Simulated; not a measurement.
# Si4V4Rh4, PBE: a self-consistent calculation at fixed positions

Program: an electronic-structure code (development build), plane waves with its own PAW datasets. The cell is a known structure type with other elements put in, then strained and with its atoms displaced. It was generated, and needn't be a real material.

## Input

Lengths are in Å, energies in eV and positions fractional. Keys for the starting density, mixing and convergence are left out.

```yaml
crystal:
  lattice:
    - [6.224936, 0.083612, -0.126953]
    - [0.049214, 3.749506, 0.021768]
    - [-0.14554, 0.042398, 6.978843]
  atoms:
    - { symbol: Si, position: [0.790864, 0.28016, 0.654855] }
    - { symbol: Si, position: [0.716834, 0.737279, 0.149412] }
    - { symbol: Si, position: [0.281564, 0.241844, 0.879585] }
    - { symbol: Si, position: [0.206453, 0.765896, 0.343984] }
    - { symbol: V, position: [0.02476, 0.284826, 0.193233] }
    - { symbol: V, position: [0.472855, 0.758337, 0.684467] }
    - { symbol: V, position: [0.499751, 0.271558, 0.3217] }
    - { symbol: V, position: [0.976929, 0.697214, 0.827735] }
    - { symbol: Rh, position: [0.153857, 0.291411, 0.570901] }
    - { symbol: Rh, position: [0.3273, 0.747029, 0.045976] }
    - { symbol: Rh, position: [0.635716, 0.206862, 0.942158] }
    - { symbol: Rh, position: [0.835417, 0.737438, 0.43516] }
kpoints:
  mp_grid: { grid: [3, 5, 3], shift: [0.0, 0.0, 0.5] }
magnetization:
  spin_polarized: false
scf:
  occupations: { method: fermi_dirac }
  lower_state_search: "off"
hamiltonian:
  pseudopotentials: { kind: paw }
  xc: pbe
basis:
  ecutwfc: 420
```

## Result

- Free energy: -39809.9066 eV per cell, -3317.4922 eV per atom (its zero depends on the PAW datasets)
- Energy extrapolated to zero smearing: -39809.7401 eV per cell
- Valence electrons: 136
- k-points at the start of the run: 23
- Spin: not polarised

Electrons near each atom are the smooth valence density's integral over a sphere (radii in Å: Si 1.40, V 1.40, Rh 1.40). The spheres may overlap, only waves up to 11 Å⁻¹ are summed, and the values aren't ionic charges.

| Atom | Electrons |
|---|---|
| Si 1 | 4.17 |
| Si 2 | 4.33 |
| Si 3 | 4.65 |
| Si 4 | 4.19 |
| V 5 | 12.34 |
| V 6 | 12.12 |
| V 7 | 12.12 |
| V 8 | 12.31 |
| Rh 9 | 16.73 |
| Rh 10 | 16.99 |
| Rh 11 | 16.84 |
| Rh 12 | 16.83 |

Long-wave Fourier components of the smooth valence density, as the integral over the cell of the density times exp(-iG·r), in electrons:

| h k l | d, Å | Re | Im |
|---|---|---|---|
| 0 0 1 | 6.974 | 1.55 | 0.78 |
| 1 0 0 | 6.219 | -0.40 | -3.54 |
| 1 0 -1 | 4.740 | -13.3 | -0.77 |
| 1 0 1 | 4.549 | -11.3 | -3.46 |
| 0 1 0 | 3.748 | -7.40 | 0.63 |
| 0 0 2 | 3.487 | 9.08 | 3.02 |
| 0 1 1 | 3.319 | -5.96 | 1.97 |
| 0 1 -1 | 3.284 | 15.1 | 0.35 |
| 1 1 0 | 3.249 | -9.79 | 4.65 |
| 1 -1 0 | 3.173 | -6.41 | 2.06 |
| 2 0 0 | 3.110 | 11.6 | 0.20 |
| 1 0 -2 | 3.097 | 21.0 | 1.56 |
| 1 0 2 | 2.989 | -25.1 | -2.03 |
| 1 1 -1 | 2.957 | 25.8 | 4.99 |

This state isn't known to be the ground state.
